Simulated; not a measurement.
# ThAg2, PBE: a self-consistent calculation at fixed positions

Program: an electronic-structure code (development build), plane waves with its own PAW datasets. The cell is strained, with displaced atoms. It was generated, and needn't be a real material.

## Input

Lengths are in Å, energies in eV and positions fractional. Keys for the starting density, mixing and convergence are left out.

```yaml
crystal:
  lattice:
    - [2.394378, 4.108086, 0.010013]
    - [-2.374709, 4.09673, 0.012103]
    - [-0.001449, 0.008854, 3.303528]
  atoms:
    - { symbol: Th, position: [0.972448, 0.076469, 0.983591] }
    - { symbol: Ag, position: [0.415457, 0.292234, 0.466758] }
    - { symbol: Ag, position: [0.682377, 0.673946, 0.437087] }
kpoints:
  mp_grid: { grid: [4, 5, 5], shift: [0.5, 0.0, 0.0] }
magnetization:
  spin_polarized: false
scf:
  occupations: { method: fermi_dirac }
  lower_state_search: "off"
hamiltonian:
  pseudopotentials: { kind: paw }
  xc: pbe
basis:
  ecutwfc: 420
```

## Result

- Free energy: -28414.4014 eV per cell, -9471.4671 eV per atom (its zero depends on the PAW datasets)
- Energy extrapolated to zero smearing: -28414.3793 eV per cell
- Valence electrons: 50
- k-points at the start of the run: 50
- Spin: not polarised

Electrons near each atom are the smooth valence density's integral over a sphere (radii in Å: Th 1.40, Ag 1.40). The spheres may overlap, only waves up to 11 Å⁻¹ are summed, and the values aren't ionic charges.

| Atom | Electrons |
|---|---|
| Th 1 | 8.66 |
| Ag 2 | 18.35 |
| Ag 3 | 18.31 |

Long-wave Fourier components of the smooth valence density, as the integral over the cell of the density times exp(-iG·r), in electrons:

| h k l | d, Å | Re | Im |
|---|---|---|---|
| 1 0 0 | 4.132 | -13.0 | 7.27 |
| 0 1 0 | 4.115 | -5.33 | -4.10 |
| 1 1 0 | 4.102 | -7.31 | 0.80 |
| 0 0 1 | 3.304 | -21.2 | -7.54 |
| 1 0 1 | 2.583 | 18.9 | 0.60 |
| 0 1 1 | 2.580 | 11.6 | 3.03 |
| 1 1 1 | 2.580 | 10.6 | 0.30 |
| 1 0 -1 | 2.578 | 13.4 | -7.42 |
| 0 1 -1 | 2.572 | 8.14 | -2.58 |
| 1 1 -1 | 2.566 | 12.6 | -6.68 |
| 1 -1 0 | 2.385 | 19.2 | -6.44 |
| 2 1 0 | 2.377 | 19.2 | -9.88 |
| 1 2 0 | 2.368 | 21.6 | -3.38 |
| 2 0 0 | 2.066 | -0.35 | 1.49 |

This state isn't known to be the ground state.
